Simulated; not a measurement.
# KAg2PS4, a composed functional: a self-consistent calculation at fixed positions

Program: an electronic-structure code (development build), plane waves with its own PAW datasets. The cell is a slab in vacuum. It was generated, and needn't be a real material.

## Input

Lengths are in Å, energies in eV and positions fractional. Keys for the starting density, mixing and convergence are left out.

```yaml
crystal:
  lattice:
    - [6.091979, 0.0, 0.0]
    - [2.634406, 5.548174, 0.0]
    - [0.0, 0.0, 21.02194175]
  atoms:
    - { symbol: K, position: [0.521785, 0.533679, 0.40433943] }
    - { symbol: Ag, position: [0.591114, 0.545475, 0.58250985] }
    - { symbol: Ag, position: [0.882492, 0.872341, 0.45965008] }
    - { symbol: P, position: [0.21951, 0.23289, 0.51857027] }
    - { symbol: S, position: [0.032834, 0.398233, 0.59566057] }
    - { symbol: S, position: [0.579676, 0.249101, 0.53390459] }
    - { symbol: S, position: [0.231721, 0.912622, 0.51587217] }
    - { symbol: S, position: [0.039018, 0.451238, 0.44419096] }
kpoints:
  mp_grid: { grid: [3, 3, 1], shift: [0.5, 0.0, 0.0] }
magnetization:
  spin_polarized: false
scf:
  occupations: { method: fermi_dirac }
  lower_state_search: "off"
hamiltonian:
  pseudopotentials: { kind: paw }
  xc: { exchange: r2scan, correlation: pbe }
efield:
  axis: 3
  dipole_correction: true
basis:
  ecutwfc: 500
```

## Result

- Free energy: -21133.7518 eV per cell, -2641.7190 eV per atom (its zero depends on the PAW datasets)
- Energy extrapolated to zero smearing: -21133.7512 eV per cell
- Valence electrons: 76
- k-points at the start of the run: 5
- Spin: not polarised

Electrons near each atom are the smooth valence density's integral over a sphere (radii in Å: K 1.40, Ag 1.40, P 1.39, S 1.32). The spheres may overlap, only waves up to 11 Å⁻¹ are summed, and the values aren't ionic charges.

| Atom | Electrons |
|---|---|
| K 1 | 7.83 |
| Ag 2 | 18.21 |
| Ag 3 | 18.02 |
| P 4 | 5.60 |
| S 5 | 5.56 |
| S 6 | 5.57 |
| S 7 | 5.63 |
| S 8 | 5.58 |

Long-wave Fourier components of the smooth valence density, as its integral over the cell times exp(-iG·r), in electrons:

| h k l | d, Å | Re | Im |
|---|---|---|---|
| 0 0 1 | 21.022 | -68.8 | 3.47 |
| 0 0 2 | 10.511 | 49.9 | -5.21 |
| 0 0 3 | 7.007 | -25.6 | 4.26 |
| 0 1 0 | 5.548 | -15.4 | 7.87 |
| 1 0 0 | 5.503 | -2.18 | 13.0 |
| 0 1 1 | 5.364 | 15.2 | -14.2 |
| 0 1 -1 | 5.364 | 7.58 | -0.61 |
| 1 0 1 | 5.324 | 0.08 | -17.2 |
| 1 0 -1 | 5.324 | 1.22 | -5.95 |
| 0 0 4 | 5.255 | 3.22 | -0.81 |
| 1 1 0 | 5.170 | 10.6 | -1.11 |
| 1 1 1 | 5.021 | 0.22 | 0.38 |
| 1 1 -1 | 5.021 | -18.4 | -1.74 |
| 0 1 2 | 4.907 | -7.88 | 18.1 |

This state isn't known to be the ground state.
